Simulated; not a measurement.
# P2Cu3K3, PBE: a self-consistent calculation at fixed positions

Program: an electronic-structure code (development build), plane waves with its own PAW datasets. The cell is strained, with displaced atoms. It was generated, and needn't be a real material.

## Input

Lengths are in Å, energies in eV and positions fractional. Keys for the starting density, mixing and convergence are left out.

```yaml
crystal:
  lattice:
    - [2.865471, 4.912486, 0.022026]
    - [-2.954014, 4.963607, -0.057609]
    - [0.122004, -3.315891, 6.698789]
  atoms:
    - { symbol: P, position: [0.760903, 0.736986, 0.229873] }
    - { symbol: P, position: [0.279082, 0.223556, 0.783129] }
    - { symbol: Cu, position: [0.491576, 0.499348, 0.997099] }
    - { symbol: Cu, position: [0.042693, 0.495377, 0.000873] }
    - { symbol: Cu, position: [0.51955, 0.978319, 0.991289] }
    - { symbol: K, position: [0.470968, 0.563739, 0.490882] }
    - { symbol: K, position: [0.131569, 0.096275, 0.294657] }
    - { symbol: K, position: [0.834811, 0.955364, 0.694193] }
kpoints:
  mp_grid: { grid: [4, 4, 3], shift: [0.5, 0.5, 0.5] }
magnetization:
  spin_polarized: false
scf:
  occupations: { method: cold, width: 0.2595 }
  lower_state_search: "off"
hamiltonian:
  pseudopotentials: { kind: paw }
  xc: pbe
basis:
  ecutwfc: 420
```

## Result

- Free energy: -26002.4799 eV per cell, -3250.3100 eV per atom (its zero depends on the PAW datasets)
- Energy extrapolated to zero smearing: -26002.4799 eV per cell
- Valence electrons: 94
- k-points at the start of the run: 24
- Spin: not polarised

Electrons near each atom are the smooth valence density's integral over a sphere (radii in Å: P 1.39, Cu 1.40, K 1.40). The spheres may overlap, only waves up to 11 Å⁻¹ are summed, and the values aren't ionic charges.

| Atom | Electrons |
|---|---|
| P 1 | 4.57 |
| P 2 | 4.95 |
| Cu 3 | 18.60 |
| Cu 4 | 18.71 |
| Cu 5 | 18.63 |
| K 6 | 7.82 |
| K 7 | 7.86 |
| K 8 | 7.91 |

Long-wave Fourier components of the smooth valence density, as its integral over the cell times exp(-iG·r), in electrons:

| h k l | d, Å | Re | Im |
|---|---|---|---|
| 0 0 1 | 6.685 | 42.7 | 0.53 |
| 0 1 0 | 4.867 | -10.8 | 2.45 |
| 1 0 0 | 4.850 | -16.4 | -3.65 |
| 1 1 -1 | 4.802 | -12.2 | 6.01 |
| 0 1 -1 | 4.561 | -15.8 | -3.37 |
| 1 0 -1 | 4.421 | -9.43 | -0.05 |
| 1 1 0 | 4.418 | -13.8 | 3.12 |
| 1 0 1 | 3.567 | -16.5 | -5.28 |
| 1 1 -2 | 3.530 | -13.3 | 4.93 |
| 0 1 1 | 3.511 | -13.4 | 1.72 |
| 0 0 2 | 3.342 | 37.7 | 2.44 |
| 0 1 -2 | 3.184 | -31.0 | 5.01 |
| 1 1 1 | 3.103 | -30.3 | 4.75 |
| 1 0 -2 | 3.092 | -30.8 | -1.27 |

This state isn't known to be the ground state.
